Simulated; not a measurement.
# Zn2Fe4O8, a composed functional: a self-consistent calculation at fixed positions

Program: an electronic-structure code (development build), plane waves with its own PAW datasets. The cell is disordered. It was generated, and needn't be a real material.

## Input

Lengths are in Å, energies in eV and positions fractional. Keys for the starting density, mixing and convergence are left out.

```yaml
crystal:
  lattice:
    - [5.043367, 0.135902, 0.290294]
    - [-0.440376, 5.467983, 0.404778]
    - [-0.072609, 0.006835, 5.606675]
  atoms:
    - { symbol: Zn, position: [0.64486, 0.563177, 0.481116] }
    - { symbol: Zn, position: [0.349963, 0.867233, 0.67979] }
    - { symbol: Fe, position: [0.3607, 0.763449, 0.14732] }
    - { symbol: Fe, position: [0.770025, 0.16237, 0.722572] }
    - { symbol: Fe, position: [0.82929, 0.551973, 0.983935] }
    - { symbol: Fe, position: [0.331239, 0.396284, 0.853185] }
    - { symbol: O, position: [0.962709, 0.818185, 0.325721] }
    - { symbol: O, position: [0.76948, 0.93608, 0.075216] }
    - { symbol: O, position: [0.866633, 0.204225, 0.218185] }
    - { symbol: O, position: [0.140582, 0.40831, 0.276407] }
    - { symbol: O, position: [0.480719, 0.249595, 0.306918] }
    - { symbol: O, position: [0.924823, 0.801851, 0.649181] }
    - { symbol: O, position: [0.067525, 0.528147, 0.560815] }
    - { symbol: O, position: [0.102078, 0.057527, 0.009851] }
kpoints:
  mp_grid: { grid: [4, 4, 3], shift: [0.0, 0.0, 0.0] }
magnetization:
  spin_polarized: false
scf:
  occupations: { method: gaussian, width: 0.0684 }
  lower_state_search: "off"
hamiltonian:
  pseudopotentials: { kind: paw }
  xc: { exchange: rpbe, correlation: pbe }
basis:
  ecutwfc: 420
```

## Result

- Free energy: -29109.4843 eV per cell, -2079.2489 eV per atom (its zero depends on the PAW datasets)
- Energy extrapolated to zero smearing: -29109.4548 eV per cell
- Valence electrons: 136
- k-points at the start of the run: 26
- Spin: not polarised

Electrons near each atom are the smooth valence density's integral over a sphere (radii in Å: Zn 1.40, Fe 1.40, O 0.95). The spheres may overlap, only waves up to 11 Å⁻¹ are summed, and the values aren't ionic charges.

| Atom | Electrons |
|---|---|
| Zn 1 | 11.39 |
| Zn 2 | 11.12 |
| Fe 3 | 15.30 |
| Fe 4 | 15.18 |
| Fe 5 | 15.23 |
| Fe 6 | 15.27 |
| O 7 | 5.41 |
| O 8 | 5.44 |
| O 9 | 5.34 |
| O 10 | 5.35 |
| O 11 | 5.31 |
| O 12 | 5.51 |
| O 13 | 5.43 |
| O 14 | 5.42 |

Long-wave Fourier components of the smooth valence density, as the integral over the cell of the density times exp(-iG·r), in electrons:

| h k l | d, Å | Re | Im |
|---|---|---|---|
| 0 0 1 | 5.584 | 11.7 | 6.77 |
| 0 1 0 | 5.477 | -13.0 | 7.47 |
| 1 0 0 | 5.042 | 1.41 | 5.74 |
| 0 1 1 | 4.073 | 9.14 | -0.99 |
| 1 0 1 | 3.836 | -1.02 | -6.68 |
| 1 -1 0 | 3.810 | -5.49 | 2.99 |
| 0 1 -1 | 3.766 | -10.1 | -3.08 |
| 1 0 -1 | 3.655 | 6.08 | -2.91 |
| 1 1 0 | 3.616 | 10.4 | -0.75 |
| 1 -1 -1 | 3.174 | 2.47 | 7.10 |
| 1 1 1 | 3.162 | -11.3 | -2.36 |
| 1 -1 1 | 3.122 | 3.35 | 2.69 |
| 1 1 -1 | 2.922 | 5.24 | -5.32 |
| 0 0 2 | 2.792 | -7.88 | -10.4 |

This state isn't known to be the ground state. Spin polarisation was switched off, and a magnetic state may lie much lower.
